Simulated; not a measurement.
# Nb4Se8In, a composed functional: a self-consistent calculation at fixed positions

Program: an electronic-structure code (development build), plane waves with its own PAW datasets. The cell is a known structure type with other elements put in, then strained and with its atoms displaced. It was generated, and needn't be a real material.

## Input

Lengths are in Å, energies in eV and positions fractional. Keys for the starting density, mixing and convergence are left out.

```yaml
crystal:
  lattice:
    - [0.012101, 5.231098, 5.39501]
    - [5.362682, 0.063077, 5.344034]
    - [5.349535, 5.166976, 0.076223]
  atoms:
    - { symbol: Nb, position: [0.368999, 0.392922, 0.4291] }
    - { symbol: Nb, position: [0.84506, 0.352585, 0.397007] }
    - { symbol: Nb, position: [0.372284, 0.419483, 0.837059] }
    - { symbol: Nb, position: [0.379386, 0.849498, 0.377763] }
    - { symbol: Se, position: [0.674495, 0.646881, 0.60394] }
    - { symbol: Se, position: [0.107105, 0.624723, 0.622798] }
    - { symbol: Se, position: [0.646542, 0.686199, 0.053901] }
    - { symbol: Se, position: [0.633387, 0.105839, 0.636993] }
    - { symbol: Se, position: [0.139847, 0.112119, 0.132114] }
    - { symbol: Se, position: [0.562909, 0.144157, 0.145843] }
    - { symbol: Se, position: [0.13164, 0.171665, 0.595161] }
    - { symbol: Se, position: [0.12315, 0.606416, 0.122588] }
    - { symbol: In, position: [0.010677, 0.949874, 0.026715] }
kpoints:
  mp_grid: { grid: [3, 3, 3], shift: [0.0, 0.5, 0.0] }
magnetization:
  spin_polarized: false
scf:
  occupations: { method: fermi_dirac }
  lower_state_search: "off"
hamiltonian:
  pseudopotentials: { kind: paw }
  xc: { exchange: r2scan, correlation: pbe }
total_charge: -1
basis:
  ecutwfc: 500
```

## Result

- Free energy: -67681.2359 eV per cell, -5206.2489 eV per atom (its zero depends on the PAW datasets)
- Energy extrapolated to zero smearing: -67681.1054 eV per cell
- Valence electrons: 194
- k-points at the start of the run: 14
- Spin: not polarised

Electrons near each atom are the smooth valence density's integral over a sphere (radii in Å: Nb 1.40, Se 1.40, In 1.40). The spheres may overlap, only waves up to 11 Å⁻¹ are summed, and the values aren't ionic charges.

| Atom | Electrons |
|---|---|
| Nb 1 | 11.46 |
| Nb 2 | 11.22 |
| Nb 3 | 11.28 |
| Nb 4 | 11.27 |
| Se 5 | 15.05 |
| Se 6 | 15.45 |
| Se 7 | 15.00 |
| Se 8 | 15.31 |
| Se 9 | 15.36 |
| Se 10 | 15.26 |
| Se 11 | 15.32 |
| Se 12 | 15.65 |
| In 13 | 11.87 |

Long-wave Fourier components of the smooth valence density, as its integral over the cell times exp(-iG·r), in electrons:

| h k l | d, Å | Re | Im |
|---|---|---|---|
| 1 1 1 | 6.157 | -9.10 | 8.97 |
| 1 0 0 | 6.139 | -3.57 | -15.0 |
| 0 1 0 | 6.058 | -5.54 | -6.71 |
| 0 0 1 | 6.038 | -10.4 | -10.2 |
| 0 1 1 | 5.350 | 11.3 | 0.71 |
| 1 1 0 | 5.330 | -7.45 | 6.14 |
| 1 0 1 | 5.166 | -0.60 | -3.37 |
| 1 2 1 | 3.785 | 7.90 | -2.79 |
| 1 0 -1 | 3.767 | 11.6 | -0.37 |
| 2 1 1 | 3.756 | 13.7 | -2.97 |
| 1 -1 0 | 3.717 | 8.47 | -0.62 |
| 1 1 2 | 3.716 | 11.9 | 5.68 |
| 0 1 -1 | 3.666 | 13.4 | 20.2 |
| 2 2 1 | 3.232 | 5.39 | 8.21 |

This state isn't known to be the ground state.
